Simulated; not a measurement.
# ZnCrF6, r2SCAN +U: a self-consistent calculation at fixed positions

Program: an electronic-structure code (development build), plane waves with its own PAW datasets. The cell is a known structure type with other elements put in, then strained and with its atoms displaced. It was generated, and needn't be a real material.

## Input

Lengths are in Å, energies in eV and positions fractional. Keys for the starting density, mixing and convergence are left out.

```yaml
crystal:
  lattice:
    - [2.426176, 4.204139, 0.078432]
    - [-2.474369, 4.231963, 0.021539]
    - [0.067995, -2.75935, 4.46976]
  atoms:
    - { symbol: Zn, position: [0.462254, 0.567028, 0.527697] }
    - { symbol: Cr, position: [0.992303, 0.009454, 0.001978] }
    - { symbol: F, position: [0.172324, 0.667211, 0.751486] }
    - { symbol: F, position: [0.907544, 0.138235, 0.752577] }
    - { symbol: F, position: [0.635181, 0.9587, 0.779985] }
    - { symbol: F, position: [0.785219, 0.368306, 0.225709] }
    - { symbol: F, position: [0.083518, 0.758944, 0.226667] }
    - { symbol: F, position: [0.415276, 0.0784, 0.242629] }
kpoints:
  mp_grid: { grid: [5, 5, 4], shift: [0.5, 0.0, 0.0] }
magnetization:
  spin_polarized: true
scf:
  occupations: { method: cold, width: 0.037 }
hamiltonian:
  pseudopotentials: { kind: paw }
  xc: r2scan
  hubbard:
    projectors: all-electron-ortho-atomic
    sites: [{ species: Cr, l: d, u: 7.65, j: 0.5 }]
basis:
  ecutwfc: 500
```

## Result

- Free energy: -11562.0165 eV per cell, -1445.2521 eV per atom (its zero depends on the PAW datasets)
- Energy extrapolated to zero smearing: -11562.0165 eV per cell
- Valence electrons: 68
- k-points at the start of the run: 51
- Spin: collinear
- Total spin moment of the cell: about 2.0 μB

Electrons near each atom are the smooth valence density's integral over a sphere (radii in Å: Zn 1.40, Cr 1.40, F 0.96). The spheres may overlap, only waves up to 11 Å⁻¹ are summed, and the values aren't ionic charges. The spin moments are the program's own, from other spheres that don't overlap.

| Atom | Electrons | Spin moment, μB |
|---|---|---|
| Zn 1 | 11.12 | 0.00 |
| Cr 2 | 17.57 | 1.37 |
| F 3 | 6.90 | 0.00 |
| F 4 | 7.02 | 0.00 |
| F 5 | 6.88 | 0.02 |
| F 6 | 6.82 | 0.00 |
| F 7 | 6.79 | -0.01 |
| F 8 | 6.73 | 0.00 |

Eigenvalues of the Hubbard occupation matrices (spin up; spin down):

- Cr 2 3d: 0.24 0.29 0.37 0.97 0.97; 0.11 0.12 0.18 0.28 0.32

Long-wave Fourier components of the smooth valence density, as its integral over the cell times exp(-iG·r), in electrons:

| h k l | d, Å | Re | Im |
|---|---|---|---|
| 0 0 1 | 4.501 | 4.95 | 1.43 |
| 1 0 0 | 4.061 | 6.62 | 0.58 |
| 0 1 0 | 4.051 | 10.5 | 4.16 |
| 1 1 -1 | 3.998 | 8.01 | -2.76 |
| 1 1 0 | 3.615 | 23.3 | 4.82 |
| 0 1 -1 | 3.615 | 22.9 | -7.29 |
| 1 0 -1 | 3.525 | 20.7 | 2.70 |
| 1 0 1 | 2.677 | 14.0 | 4.09 |
| 0 1 1 | 2.635 | 12.5 | -0.49 |
| 1 1 -2 | 2.605 | 13.0 | -1.45 |
| 1 2 -1 | 2.451 | 4.03 | -8.30 |
| 1 -1 0 | 2.450 | -1.52 | 3.92 |
| 2 1 -1 | 2.426 | 6.59 | 4.59 |
| 1 1 1 | 2.299 | -4.56 | 5.44 |

This state isn't known to be the ground state.
